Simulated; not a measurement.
# Be2C, r2SCAN: a self-consistent calculation at fixed positions

Program: an electronic-structure code (development build), plane waves with its own PAW datasets. The cell is strained, with displaced atoms. It was generated, and needn't be a real material.

## Input

Lengths are in Å, energies in eV and positions fractional. Keys for the starting density, mixing and convergence are left out.

```yaml
crystal:
  lattice:
    - [0.033457, 2.048545, 2.29421]
    - [2.249401, -0.079864, 2.407531]
    - [2.167705, 2.080169, 0.001832]
  atoms:
    - { symbol: Be, position: [0.283606, 0.316535, 0.225073] }
    - { symbol: Be, position: [0.720196, 0.767201, 0.809513] }
    - { symbol: C, position: [0.84441, 0.074528, 0.936272] }
kpoints:
  mp_grid: { grid: [7, 7, 7], shift: [0.5, 0.5, 0.5] }
magnetization:
  spin_polarized: false
scf:
  occupations: { method: cold, width: 0.1623 }
  lower_state_search: "off"
hamiltonian:
  pseudopotentials: { kind: paw }
  xc: r2scan
basis:
  ecutwfc: 500
```

## Result

- Free energy: -436.4930 eV per cell, -145.4977 eV per atom (its zero depends on the PAW datasets)
- Energy extrapolated to zero smearing: -436.4931 eV per cell
- Valence electrons: 8
- k-points at the start of the run: 172
- Spin: not polarised

Electrons near each atom are the smooth valence density's integral over a sphere (radii in Å: Be 1.31, C 1.06). The spheres may overlap, only waves up to 11 Å⁻¹ are summed, and the values aren't ionic charges.

| Atom | Electrons |
|---|---|
| Be 1 | 3.34 |
| Be 2 | 3.20 |
| C 3 | 4.28 |

Long-wave Fourier components of the smooth valence density, as the integral over the cell of the density times exp(-iG·r), in electrons:

| h k l | d, Å | Re | Im |
|---|---|---|---|
| 0 1 0 | 2.653 | 1.91 | -1.00 |
| 0 0 1 | 2.530 | 2.13 | 0.79 |
| 1 1 1 | 2.527 | 1.29 | 1.71 |
| 1 0 0 | 2.486 | 0.90 | 1.75 |
| 1 1 0 | 2.345 | 1.13 | 1.15 |
| 0 1 1 | 2.189 | 1.24 | 0.01 |
| 1 0 1 | 2.102 | -0.08 | 1.53 |
| 1 2 1 | 1.642 | 0.40 | 0.32 |
| 0 1 -1 | 1.605 | 0.34 | -0.48 |
| 1 0 -1 | 1.562 | 0.23 | 0.33 |
| 1 -1 0 | 1.532 | -0.16 | 0.39 |
| 2 1 1 | 1.528 | -0.37 | 0.38 |
| 1 1 2 | 1.501 | -0.02 | 0.44 |
| 1 2 0 | 1.435 | 0.28 | 0.16 |

This state isn't known to be the ground state.
